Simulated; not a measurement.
# Tl12, r2SCAN: a self-consistent calculation at fixed positions

Program: an electronic-structure code (development build), plane waves with its own PAW datasets. The cell is a slab in vacuum. It was generated, and needn't be a real material.

## Input

Lengths are in Å, energies in eV and positions fractional. Keys for the starting density, mixing and convergence are left out.

```yaml
crystal:
  lattice:
    - [3.46182, 0.0, 0.0]
    - [-1.14372, -3.261703, 0.0]
    - [0.0, 0.0, 41.854827]
  atoms:
    - { symbol: Tl, position: [0.816695, 0.719971, 0.034693] }
    - { symbol: Tl, position: [0.346991, 0.356708, 0.09163] }
    - { symbol: Tl, position: [0.534792, 0.647801, 0.165462] }
    - { symbol: Tl, position: [0.297151, 0.219099, 0.23597] }
    - { symbol: Tl, position: [0.698114, 0.707561, 0.297515] }
    - { symbol: Tl, position: [0.358686, 0.27462, 0.357181] }
    - { symbol: Tl, position: [0.855967, 0.69494, 0.440457] }
    - { symbol: Tl, position: [0.287928, 0.282506, 0.502901] }
    - { symbol: Tl, position: [0.68897, 0.684748, 0.577739] }
    - { symbol: Tl, position: [0.260801, 0.150865, 0.647167] }
    - { symbol: Tl, position: [0.785854, 0.687056, 0.706072] }
    - { symbol: Tl, position: [0.198525, 0.172715, 0.776535] }
kpoints:
  mp_grid: { grid: [6, 6, 1], shift: [0.0, 0.0, 0.0] }
magnetization:
  spin_polarized: false
scf:
  occupations: { method: fermi_dirac, width: 0.0961 }
  lower_state_search: "off"
hamiltonian:
  pseudopotentials: { kind: paw }
  xc: r2scan
basis:
  ecutwfc: 500
```

## Result

- Free energy: -137501.8449 eV per cell, -11458.4871 eV per atom (its zero depends on the PAW datasets)
- Energy extrapolated to zero smearing: -137501.7353 eV per cell
- Valence electrons: 156
- k-points at the start of the run: 20
- Spin: not polarised

Electrons near each atom are the smooth valence density's integral over a sphere (radii in Å: Tl 1.40). The spheres may overlap, only waves up to 11 Å⁻¹ are summed, and the values aren't ionic charges.

| Atom | Electrons |
|---|---|
| Tl 1 | 11.25 |
| Tl 2 | 11.27 |
| Tl 3 | 11.21 |
| Tl 4 | 11.24 |
| Tl 5 | 11.28 |
| Tl 6 | 11.24 |
| Tl 7 | 11.21 |
| Tl 8 | 11.22 |
| Tl 9 | 11.20 |
| Tl 10 | 11.25 |
| Tl 11 | 11.25 |
| Tl 12 | 11.19 |

Long-wave Fourier components of the smooth valence density, as its integral over the cell times exp(-iG·r), in electrons:

| h k l | d, Å | Re | Im |
|---|---|---|---|
| 0 0 1 | 41.855 | -26.3 | -19.3 |
| 0 0 2 | 20.927 | -12.6 | -28.0 |
| 0 0 3 | 13.952 | 8.94 | -19.0 |
| 0 0 4 | 10.464 | 11.5 | -10.7 |
| 0 0 5 | 8.371 | -5.58 | -7.38 |
| 0 0 6 | 6.976 | -0.43 | 0.62 |
| 0 0 7 | 5.979 | -9.54 | -13.4 |
| 0 0 8 | 5.232 | -7.25 | -5.28 |
| 0 0 9 | 4.651 | 6.86 | -12.3 |
| 0 0 10 | 4.186 | -4.08 | 9.21 |
| 0 0 11 | 3.805 | -4.60 | 8.50 |
| 0 0 12 | 3.488 | 5.23 | -12.3 |
| 1 0 0 | 3.267 | -14.4 | -5.29 |
| 0 1 0 | 3.262 | -14.3 | 0.76 |

This state isn't known to be the ground state.
